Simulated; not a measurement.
# Zn4Er2, r2SCAN: a self-consistent calculation at fixed positions

Program: an electronic-structure code (development build), plane waves with its own PAW datasets. The cell is a known structure type with other elements put in, at an estimated volume. It was generated, and needn't be a real material.

## Input

Lengths are in Å, energies in eV and positions fractional. Keys for the starting density, mixing and convergence are left out.

```yaml
crystal:
  lattice:
    - [-2.202892, 3.473374, 3.75083]
    - [4.405784, 0.0, 0.0]
    - [2.202892, 3.473374, -3.75083]
  atoms:
    - { symbol: Zn, position: [0.197, 0.162, 0.873] }
    - { symbol: Zn, position: [0.627, 0.162, 0.303] }
    - { symbol: Zn, position: [0.803, 0.838, 0.127] }
    - { symbol: Zn, position: [0.373, 0.838, 0.697] }
    - { symbol: Er, position: [0.782, 0.532, 0.718] }
    - { symbol: Er, position: [0.218, 0.468, 0.282] }
kpoints:
  mp_grid: { grid: [4, 5, 4], shift: [0.5, 0.0, 0.5] }
magnetization:
  spin_polarized: false
scf:
  occupations: { method: fermi_dirac }
  lower_state_search: standard
hamiltonian:
  pseudopotentials: { kind: paw }
  xc: r2scan
basis:
  ecutwfc: 500
```

## Result

- Free energy: -37498.4189 eV per cell, -6249.7365 eV per atom (its zero depends on the PAW datasets)
- Energy extrapolated to zero smearing: -37498.0283 eV per cell
- Valence electrons: 92
- k-points at the start of the run: 40 (the crystal's symmetry wasn't imposed)
- Spin: not polarised

Electrons near each atom are the smooth valence density's integral over a sphere (radii in Å: Zn 1.40, Er 1.40). The spheres may overlap, only waves up to 11 Å⁻¹ are summed, and the values aren't ionic charges.

| Atom | Electrons |
|---|---|
| Zn 1 | 11.47 |
| Zn 2 | 11.47 |
| Zn 3 | 11.47 |
| Zn 4 | 11.47 |
| Er 5 | 20.05 |
| Er 6 | 20.05 |

Long-wave Fourier components of the smooth valence density, as its integral over the cell times exp(-iG·r), in electrons:

| h k l | d, Å | Re | Im |
|---|---|---|---|
| 0 0 1 | 5.097 | 0.38 | 0.00 |
| 1 0 0 | 5.097 | -0.38 | 0.00 |
| 0 1 0 | 3.799 | -12.5 | 0.00 |
| 1 -1 -1 | 3.799 | -12.5 | 0.00 |
| 1 0 -1 | 3.751 | 13.4 | 0.00 |
| 1 0 1 | 3.473 | 1.52 | 0.00 |
| 0 1 -1 | 2.642 | 16.5 | 0.00 |
| 1 1 0 | 2.642 | -16.5 | 0.00 |
| 1 -1 -2 | 2.642 | 16.5 | 0.00 |
| 2 -1 -1 | 2.642 | -16.5 | 0.00 |
| 0 1 2 | 2.563 | 40.0 | 0.00 |
| 1 1 1 | 2.563 | 40.0 | 0.00 |
| 1 -1 1 | 2.563 | 40.0 | 0.00 |
| 2 -1 0 | 2.563 | 40.0 | 0.00 |

This state isn't known to be the ground state.
